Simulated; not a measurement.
# Zr2Al4C5Be, PBE: a self-consistent calculation at fixed positions

Program: an electronic-structure code (development build), plane waves with its own PAW datasets. The cell is a crystal's, with a point defect. It was generated, and needn't be a real material.

## Input

Lengths are in Å, energies in eV and positions fractional. Keys for the starting density, mixing and convergence are left out.

```yaml
crystal:
  lattice:
    - [3.365952, -0.027903, 0.019045]
    - [-1.70714, 2.869031, 0.053359]
    - [-1.612771, 1.264008, 13.906767]
  atoms:
    - { symbol: Zr, position: [0.596802, 0.350836, 0.89043] }
    - { symbol: Al, position: [0.152607, 0.800371, 0.524425] }
    - { symbol: Al, position: [0.352892, 0.608967, 0.052712] }
    - { symbol: C, position: [0.000961, 0.045069, 0.003716] }
    - { symbol: C, position: [0.28573, 0.728167, 0.802006] }
    - { symbol: Al, position: [0.091901, 0.903912, 0.206995] }
    - { symbol: Zr, position: [0.865971, 0.06342, 0.692006] }
    - { symbol: C, position: [0.53765, 0.378424, 0.579695] }
    - { symbol: C, position: [0.414835, 0.562677, 0.18916] }
    - { symbol: Al, position: [0.514142, 0.582015, 0.356735] }
    - { symbol: C, position: [0.1075, 0.851394, 0.393745] }
    - { symbol: Be, position: [0.863911, 0.189899, 0.458583] }
kpoints:
  mp_grid: { grid: [6, 6, 2], shift: [0.0, 0.5, 0.5] }
magnetization:
  spin_polarized: true
scf:
  occupations: { method: cold, width: 0.1497 }
hamiltonian:
  pseudopotentials: { kind: paw }
  xc: pbe
total_charge: -1
basis:
  ecutwfc: 420
```

## Result

- Free energy: -11850.2725 eV per cell, -987.5227 eV per atom (its zero depends on the PAW datasets)
- Energy extrapolated to zero smearing: -11850.2741 eV per cell
- Valence electrons: 59
- k-points at the start of the run: 36
- Spin: collinear, with every site's spin moment under 0.01 μB

Electrons near each atom are the smooth valence density's integral over a sphere (radii in Å: Zr 1.40, Al 1.40, C 1.06, Be 1.31). The spheres may overlap, only waves up to 11 Å⁻¹ are summed, and the values aren't ionic charges.

| Atom | Electrons |
|---|---|
| Zr 1 | 10.39 |
| Al 2 | 3.78 |
| Al 3 | 3.28 |
| C 4 | 4.00 |
| C 5 | 3.87 |
| Al 6 | 3.05 |
| Zr 7 | 10.25 |
| C 8 | 3.94 |
| C 9 | 4.17 |
| Al 10 | 3.16 |
| C 11 | 4.22 |
| Be 12 | 2.74 |

Long-wave Fourier components of the smooth valence density, as its integral over the cell times exp(-iG·r), in electrons:

| h k l | d, Å | Re | Im |
|---|---|---|---|
| 0 0 1 | 13.885 | 2.01 | 11.8 |
| 0 0 2 | 6.942 | -1.90 | 2.95 |
| 0 0 3 | 4.628 | 0.98 | 2.22 |
| 0 0 4 | 3.471 | -4.52 | 7.87 |
| 1 -1 -1 | 2.916 | 1.67 | 0.66 |
| 1 -1 0 | 2.888 | 4.83 | -0.84 |
| 1 0 0 | 2.877 | -1.19 | 2.52 |
| 0 1 1 | 2.843 | 2.72 | 0.59 |
| 1 0 -1 | 2.838 | 2.75 | 0.28 |
| 0 1 0 | 2.838 | 1.33 | -3.24 |
| 1 -1 -2 | 2.821 | -8.30 | -2.93 |
| 1 0 1 | 2.796 | -9.35 | -0.33 |
| 0 0 5 | 2.777 | 0.32 | -1.11 |
| 1 -1 1 | 2.746 | 0.07 | -2.20 |

This state isn't known to be the ground state.
